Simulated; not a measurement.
# MgIn2, r2SCAN: a self-consistent calculation at fixed positions

Program: an electronic-structure code (development build), plane waves with its own PAW datasets. The cell is a crystal's, with a point defect. It was generated, and needn't be a real material.

## Input

Lengths are in Å, energies in eV and positions fractional. Keys for the starting density, mixing and convergence are left out.

```yaml
crystal:
  lattice:
    - [6.997731, 0.060926, -0.068912]
    - [0.030463, 3.521866, -0.052694]
    - [-0.034456, -0.052694, 3.468636]
  atoms:
    - { symbol: Mg, position: [0.002981, 0.993654, 0.008254] }
    - { symbol: In, position: [0.260074, 0.506977, 0.519257] }
    - { symbol: In, position: [0.740611, 0.48093, 0.494001] }
kpoints:
  mp_grid: { grid: [3, 5, 5], shift: [0.5, 0.5, 0.0] }
magnetization:
  spin_polarized: false
scf:
  occupations: { method: fermi_dirac, width: 0.0182 }
  lower_state_search: "off"
hamiltonian:
  pseudopotentials: { kind: paw }
  xc: r2scan
basis:
  ecutwfc: 500
```

## Result

- Free energy: -13149.9774 eV per cell, -4383.3258 eV per atom (its zero depends on the PAW datasets)
- Energy extrapolated to zero smearing: -13149.9769 eV per cell
- Valence electrons: 36
- k-points at the start of the run: 38
- Spin: not polarised

Electrons near each atom are the smooth valence density's integral over a sphere (radii in Å: Mg 1.40, In 1.40). The spheres may overlap, only waves up to 11 Å⁻¹ are summed, and the values aren't ionic charges.

| Atom | Electrons |
|---|---|
| Mg 1 | 8.87 |
| In 2 | 11.36 |
| In 3 | 11.36 |

Long-wave Fourier components of the smooth valence density, as the integral over the cell of the density times exp(-iG·r), in electrons:

| h k l | d, Å | Re | Im |
|---|---|---|---|
| 1 0 0 | 6.996 | 7.69 | -0.17 |
| 0 1 0 | 3.520 | -9.51 | -0.35 |
| 2 0 0 | 3.498 | -9.36 | -0.21 |
| 0 0 1 | 3.467 | -9.37 | 0.31 |
| 1 1 0 | 3.166 | 9.44 | 0.23 |
| 1 0 -1 | 3.131 | 6.85 | 0.23 |
| 1 -1 0 | 3.123 | 6.80 | -0.41 |
| 1 0 1 | 3.083 | 9.23 | -0.60 |
| 0 1 -1 | 2.508 | 19.0 | 1.59 |
| 2 1 0 | 2.502 | 18.8 | 0.43 |
| 2 0 -1 | 2.487 | 18.9 | 0.56 |
| 2 -1 0 | 2.461 | 18.7 | -1.02 |
| 2 0 1 | 2.439 | 18.3 | -1.12 |
| 0 1 1 | 2.434 | 18.4 | -0.12 |

This state isn't known to be the ground state.
